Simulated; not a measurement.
# Cl8Sn4, PBE: a self-consistent calculation at fixed positions

Program: an electronic-structure code (development build), plane waves with its own PAW datasets. The cell matches entry 2310517 of the Crystallography Open Database, at 0.997 times its volume per atom.

## Input

Lengths are in Å, energies in eV and positions fractional. Keys for the starting density, mixing and convergence are left out.

```yaml
crystal:
  lattice:
    - [7.785357, 0.0, 0.0]
    - [0.0, 9.19797, 0.0]
    - [0.0, 0.0, 4.425655]
  atoms:
    - { symbol: Cl, position: [0.022, 0.845, 0.25] }
    - { symbol: Cl, position: [0.978, 0.155, 0.75] }
    - { symbol: Cl, position: [0.522, 0.655, 0.25] }
    - { symbol: Cl, position: [0.478, 0.345, 0.75] }
    - { symbol: Cl, position: [0.644, 0.075, 0.25] }
    - { symbol: Cl, position: [0.356, 0.925, 0.75] }
    - { symbol: Cl, position: [0.144, 0.425, 0.25] }
    - { symbol: Cl, position: [0.856, 0.575, 0.75] }
    - { symbol: Sn, position: [0.231, 0.074, 0.25] }
    - { symbol: Sn, position: [0.769, 0.926, 0.75] }
    - { symbol: Sn, position: [0.731, 0.426, 0.25] }
    - { symbol: Sn, position: [0.269, 0.574, 0.75] }
kpoints:
  mp_grid: { grid: [3, 2, 4], shift: [0.0, 0.0, 0.0] }
magnetization:
  spin_polarized: false
scf:
  occupations: { method: fermi_dirac }
  lower_state_search: "off"
hamiltonian:
  pseudopotentials: { kind: paw }
  xc: pbe
basis:
  ecutwfc: 420
```

## Result

- Free energy: -32744.7900 eV per cell, -2728.7325 eV per atom (its zero depends on the PAW datasets)
- Energy extrapolated to zero smearing: -32744.7900 eV per cell
- Valence electrons: 112
- k-points at the start of the run: 12
- Spin: not polarised

Electrons near each atom are the smooth valence density's integral over a sphere (radii in Å: Cl 1.28, Sn 1.40). The spheres may overlap, only waves up to 11 Å⁻¹ are summed, and the values aren't ionic charges.

| Atom | Electrons |
|---|---|
| Cl 1 | 6.19 |
| Cl 2 | 6.19 |
| Cl 3 | 6.19 |
| Cl 4 | 6.19 |
| Cl 5 | 6.20 |
| Cl 6 | 6.20 |
| Cl 7 | 6.20 |
| Cl 8 | 6.20 |
| Sn 9 | 11.91 |
| Sn 10 | 11.91 |
| Sn 11 | 11.91 |
| Sn 12 | 11.91 |

Long-wave Fourier components of the smooth valence density, as its integral over the cell times exp(-iG·r), in electrons:

| h k l | d, Å | Re | Im |
|---|---|---|---|
| 1 1 0 | 5.942 | 5.11 | 0.00 |
| 1 -1 0 | 5.942 | 5.11 | 0.00 |
| 0 2 0 | 4.599 | 29.8 | 0.00 |
| 0 1 1 | 3.988 | -10.6 | 0.00 |
| 0 1 -1 | 3.988 | 10.6 | 0.00 |
| 1 2 0 | 3.960 | -16.7 | 0.00 |
| 1 -2 0 | 3.960 | 16.7 | 0.00 |
| 2 0 0 | 3.893 | -24.0 | 0.00 |
| 2 1 0 | 3.585 | -7.54 | 0.00 |
| 2 -1 0 | 3.585 | 7.54 | 0.00 |
| 1 1 1 | 3.549 | -21.6 | 0.00 |
| 1 1 -1 | 3.549 | 21.6 | 0.00 |
| 1 -1 1 | 3.549 | -21.6 | 0.00 |
| 1 -1 -1 | 3.549 | 21.6 | 0.00 |

This state isn't known to be the ground state.
